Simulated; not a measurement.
# O2Si2Ti2, RPBE: a self-consistent calculation at fixed positions

Program: an electronic-structure code (development build), plane waves with its own PAW datasets. The cell is a known structure type with other elements put in, at an estimated volume. It was generated, and needn't be a real material.

## Input

Lengths are in Å, energies in eV and positions fractional. Keys for the starting density, mixing and convergence are left out.

```yaml
crystal:
  lattice:
    - [3.51310588, 0.0, 0.0]
    - [0.0, 3.11873953, 0.0]
    - [0.0, 0.0, 7.46511748]
  atoms:
    - { symbol: O, position: [0.75, 0.75, 0.9446] }
    - { symbol: O, position: [0.25, 0.25, 0.0554] }
    - { symbol: Si, position: [0.25, 0.25, 0.66804] }
    - { symbol: Si, position: [0.75, 0.75, 0.33196] }
    - { symbol: Ti, position: [0.25, 0.75, 0.88068] }
    - { symbol: Ti, position: [0.75, 0.25, 0.11932] }
kpoints:
  mp_grid: { grid: [5, 6, 3], shift: [0.0, 0.5, 0.0] }
magnetization:
  spin_polarized: false
scf:
  occupations: { method: fermi_dirac }
  lower_state_search: "off"
hamiltonian:
  pseudopotentials: { kind: paw }
  xc: rpbe
basis:
  ecutwfc: 420
```

## Result

- Free energy: -7421.7013 eV per cell, -1236.9502 eV per atom (its zero depends on the PAW datasets)
- Energy extrapolated to zero smearing: -7421.6202 eV per cell
- Valence electrons: 44
- k-points at the start of the run: 18
- Spin: not polarised

Electrons near each atom are the smooth valence density's integral over a sphere (radii in Å: O 0.95, Si 1.40, Ti 1.40). The spheres may overlap, only waves up to 11 Å⁻¹ are summed, and the values aren't ionic charges.

| Atom | Electrons |
|---|---|
| O 1 | 5.95 |
| O 2 | 5.95 |
| Si 3 | 3.35 |
| Si 4 | 3.35 |
| Ti 5 | 12.55 |
| Ti 6 | 12.55 |

Long-wave Fourier components of the smooth valence density, as its integral over the cell times exp(-iG·r), in electrons:

| h k l | d, Å | Re | Im |
|---|---|---|---|
| 0 0 1 | 7.465 | 23.4 | 0.00 |
| 0 0 2 | 3.733 | 6.67 | 0.00 |
| 1 0 1 | 3.179 | 9.55 | 0.00 |
| 1 0 -1 | 3.179 | -9.55 | 0.00 |
| 0 1 1 | 2.878 | -11.0 | 0.00 |
| 0 1 -1 | 2.878 | 11.0 | 0.00 |
| 1 0 2 | 2.558 | 6.79 | 0.00 |
| 1 0 -2 | 2.558 | -6.79 | 0.00 |
| 0 0 3 | 2.488 | -2.80 | 0.00 |
| 0 1 2 | 2.393 | -17.1 | 0.00 |
| 0 1 -2 | 2.393 | 17.1 | 0.00 |
| 1 1 0 | 2.332 | 3.68 | 0.00 |
| 1 -1 0 | 2.332 | -3.68 | 0.00 |
| 1 1 1 | 2.226 | 1.59 | 0.00 |

This state isn't known to be the ground state.
